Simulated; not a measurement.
# K3Sb, a composed functional: a self-consistent calculation at fixed positions

Program: an electronic-structure code (development build), plane waves with its own PAW datasets. The cell is a known structure type with other elements put in, at an estimated volume. It was generated, and needn't be a real material.

## Input

Lengths are in Å, energies in eV and positions fractional. Keys for the starting density, mixing and convergence are left out.

```yaml
crystal:
  lattice:
    - [0.0, 4.247016, 4.247016]
    - [4.247016, 0.0, 4.247016]
    - [4.247016, 4.247016, 0.0]
  atoms:
    - { symbol: K, position: [0.25, 0.25, 0.25] }
    - { symbol: K, position: [0.75, 0.75, 0.75] }
    - { symbol: Sb, position: [0.0, 0.0, 0.0] }
    - { symbol: K, position: [0.5, 0.5, 0.5] }
kpoints:
  mp_grid: { grid: [4, 4, 4], shift: [0.0, 0.0, 0.0] }
magnetization:
  spin_polarized: false
scf:
  occupations: { method: fermi_dirac }
  lower_state_search: "off"
hamiltonian:
  pseudopotentials: { kind: paw }
  xc: { exchange: { rpbe: 0.32, rpw86: 0.68 }, correlation: pbesol }
basis:
  ecutwfc: 420
```

## Result

- Free energy: -11196.5055 eV per cell, -2799.1264 eV per atom (its zero depends on the PAW datasets)
- Energy extrapolated to zero smearing: -11196.5032 eV per cell
- Valence electrons: 42
- k-points at the start of the run: 8
- Spin: not polarised

Electrons near each atom are the smooth valence density's integral over a sphere (radii in Å: K 1.40, Sb 1.40). The spheres may overlap, only waves up to 11 Å⁻¹ are summed, and the values aren't ionic charges.

| Atom | Electrons |
|---|---|
| K 1 | 7.85 |
| K 2 | 7.85 |
| Sb 3 | 13.09 |
| K 4 | 7.82 |

Long-wave Fourier components of the smooth valence density, as its integral over the cell times exp(-iG·r), in electrons:

| h k l | d, Å | Re | Im |
|---|---|---|---|
| 0 0 1 | 4.904 | 5.47 | 0.00 |
| 0 1 0 | 4.904 | 5.47 | 0.00 |
| 1 0 0 | 4.904 | 5.47 | 0.00 |
| 1 1 1 | 4.904 | 5.47 | 0.00 |
| 0 1 1 | 4.247 | 4.93 | 0.00 |
| 1 0 1 | 4.247 | 4.93 | 0.00 |
| 1 1 0 | 4.247 | 4.93 | 0.00 |
| 0 1 -1 | 3.003 | 23.9 | 0.00 |
| 1 0 -1 | 3.003 | 23.9 | 0.00 |
| 1 1 2 | 3.003 | 23.9 | 0.00 |
| 1 2 1 | 3.003 | 23.9 | 0.00 |
| 1 -1 0 | 3.003 | 23.9 | 0.00 |
| 2 1 1 | 3.003 | 23.9 | 0.00 |
| 0 1 2 | 2.561 | 3.22 | 0.00 |

This state isn't known to be the ground state.
